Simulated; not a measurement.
# Br4Au4, a composed functional: a self-consistent calculation at fixed positions

Program: an electronic-structure code (development build), plane waves with its own PAW datasets. The cell is strained, with displaced atoms. It was generated, and needn't be a real material.

## Input

Lengths are in Å, energies in eV and positions fractional. Keys for the starting density, mixing and convergence are left out.

```yaml
crystal:
  lattice:
    - [4.369989, -0.003309, 0.102942]
    - [-0.003309, 4.358077, -0.088655]
    - [0.291046, -0.250654, 12.007421]
  atoms:
    - { symbol: Br, position: [0.254885, 0.24736, 0.150247] }
    - { symbol: Br, position: [0.247524, 0.250885, 0.668952] }
    - { symbol: Br, position: [0.766512, 0.723622, 0.342548] }
    - { symbol: Br, position: [0.733776, 0.726374, 0.837672] }
    - { symbol: Au, position: [0.022522, 0.018658, 0.998338] }
    - { symbol: Au, position: [0.505577, 0.012534, 0.505619] }
    - { symbol: Au, position: [0.509124, 0.506354, 0.000882] }
    - { symbol: Au, position: [0.998312, 0.510232, 0.501689] }
kpoints:
  mp_grid: { grid: [4, 4, 2], shift: [0.0, 0.0, 0.5] }
magnetization:
  spin_polarized: false
scf:
  occupations: { method: fermi_dirac }
  lower_state_search: "off"
hamiltonian:
  pseudopotentials: { kind: paw }
  xc: { exchange: r2scan, correlation: pbe }
basis:
  ecutwfc: 500
```

## Result

- Free energy: -63817.3370 eV per cell, -7977.1671 eV per atom (its zero depends on the PAW datasets)
- Energy extrapolated to zero smearing: -63817.3370 eV per cell
- Valence electrons: 104
- k-points at the start of the run: 16
- Spin: not polarised

Electrons near each atom are the smooth valence density's integral over a sphere (radii in Å: Br 1.40, Au 1.40). The spheres may overlap, only waves up to 11 Å⁻¹ are summed, and the values aren't ionic charges.

| Atom | Electrons |
|---|---|
| Br 1 | 6.33 |
| Br 2 | 6.15 |
| Br 3 | 6.18 |
| Br 4 | 6.17 |
| Au 5 | 17.84 |
| Au 6 | 17.81 |
| Au 7 | 17.91 |
| Au 8 | 17.76 |

Long-wave Fourier components of the smooth valence density, as its integral over the cell times exp(-iG·r), in electrons:

| h k l | d, Å | Re | Im |
|---|---|---|---|
| 0 0 1 | 11.990 | 0.50 | 1.48 |
| 0 0 2 | 5.995 | 57.0 | -1.30 |
| 1 0 0 | 4.366 | -0.19 | -0.60 |
| 0 1 0 | 4.355 | -1.47 | -1.47 |
| 1 0 1 | 4.167 | -0.53 | -3.17 |
| 0 1 -1 | 4.149 | -0.20 | -2.00 |
| 1 0 -1 | 4.041 | -0.92 | -1.65 |
| 0 1 1 | 4.040 | 0.28 | -0.86 |
| 0 0 3 | 3.997 | 0.25 | 0.29 |
| 1 0 2 | 3.612 | -13.4 | 0.60 |
| 0 1 -2 | 3.595 | 13.7 | 0.12 |
| 0 1 2 | 3.457 | -12.3 | -2.53 |
| 1 0 -2 | 3.452 | 12.5 | -1.65 |
| 1 -1 0 | 3.083 | 11.5 | -2.94 |

This state isn't known to be the ground state.
